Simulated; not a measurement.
# Hf2Pd, PBE: a self-consistent calculation at fixed positions

Program: an electronic-structure code (development build), plane waves with its own PAW datasets. The cell is a known structure type with other elements put in, then strained and with its atoms displaced. It was generated, and needn't be a real material.

## Input

Lengths are in Å, energies in eV and positions fractional. Keys for the starting density, mixing and convergence are left out.

```yaml
crystal:
  lattice:
    - [-0.15513, 3.531671, -0.111665]
    - [3.477109, -0.15513, -0.03248]
    - [1.714451, 1.872069, -5.93333]
  atoms:
    - { symbol: Hf, position: [0.445206, 0.296154, 0.333327] }
    - { symbol: Hf, position: [0.721509, 0.596338, 0.683897] }
    - { symbol: Pd, position: [0.077896, 0.887415, 0.012207] }
kpoints:
  mp_grid: { grid: [5, 5, 3], shift: [0.5, 0.0, 0.0] }
magnetization:
  spin_polarized: false
scf:
  occupations: { method: fermi_dirac, width: 0.0429 }
  lower_state_search: "off"
hamiltonian:
  pseudopotentials: { kind: paw }
  xc: pbe
basis:
  ecutwfc: 420
```

## Result

- Free energy: -38416.1254 eV per cell, -12805.3751 eV per atom (its zero depends on the PAW datasets)
- Energy extrapolated to zero smearing: -38416.1181 eV per cell
- Valence electrons: 70
- k-points at the start of the run: 38
- Spin: not polarised

Electrons near each atom are the smooth valence density's integral over a sphere (radii in Å: Hf 1.40, Pd 1.40). The spheres may overlap, only waves up to 11 Å⁻¹ are summed, and the values aren't ionic charges.

| Atom | Electrons |
|---|---|
| Hf 1 | 23.74 |
| Hf 2 | 23.71 |
| Pd 3 | 17.16 |

Long-wave Fourier components of the smooth valence density, as its integral over the cell times exp(-iG·r), in electrons:

| h k l | d, Å | Re | Im |
|---|---|---|---|
| 0 0 1 | 5.851 | -4.92 | -0.10 |
| 1 0 1 | 3.428 | -1.32 | 1.05 |
| 0 1 1 | 3.344 | -5.96 | 2.77 |
| 1 0 0 | 3.309 | -9.47 | 5.98 |
| 0 1 0 | 3.303 | -10.8 | 1.03 |
| 0 0 2 | 2.926 | -8.57 | 0.40 |
| 1 0 2 | 2.699 | 34.3 | -25.2 |
| 0 1 2 | 2.621 | 39.3 | 12.6 |
| 1 -1 0 | 2.587 | 23.8 | -32.9 |
| 0 1 -1 | 2.562 | 35.2 | 18.7 |
| 1 0 -1 | 2.532 | 35.6 | -17.4 |
| 1 -1 1 | 2.393 | -6.43 | 2.98 |
| 1 1 1 | 2.365 | 36.3 | -5.35 |
| 1 -1 -1 | 2.340 | -3.56 | -0.30 |

This state isn't known to be the ground state.
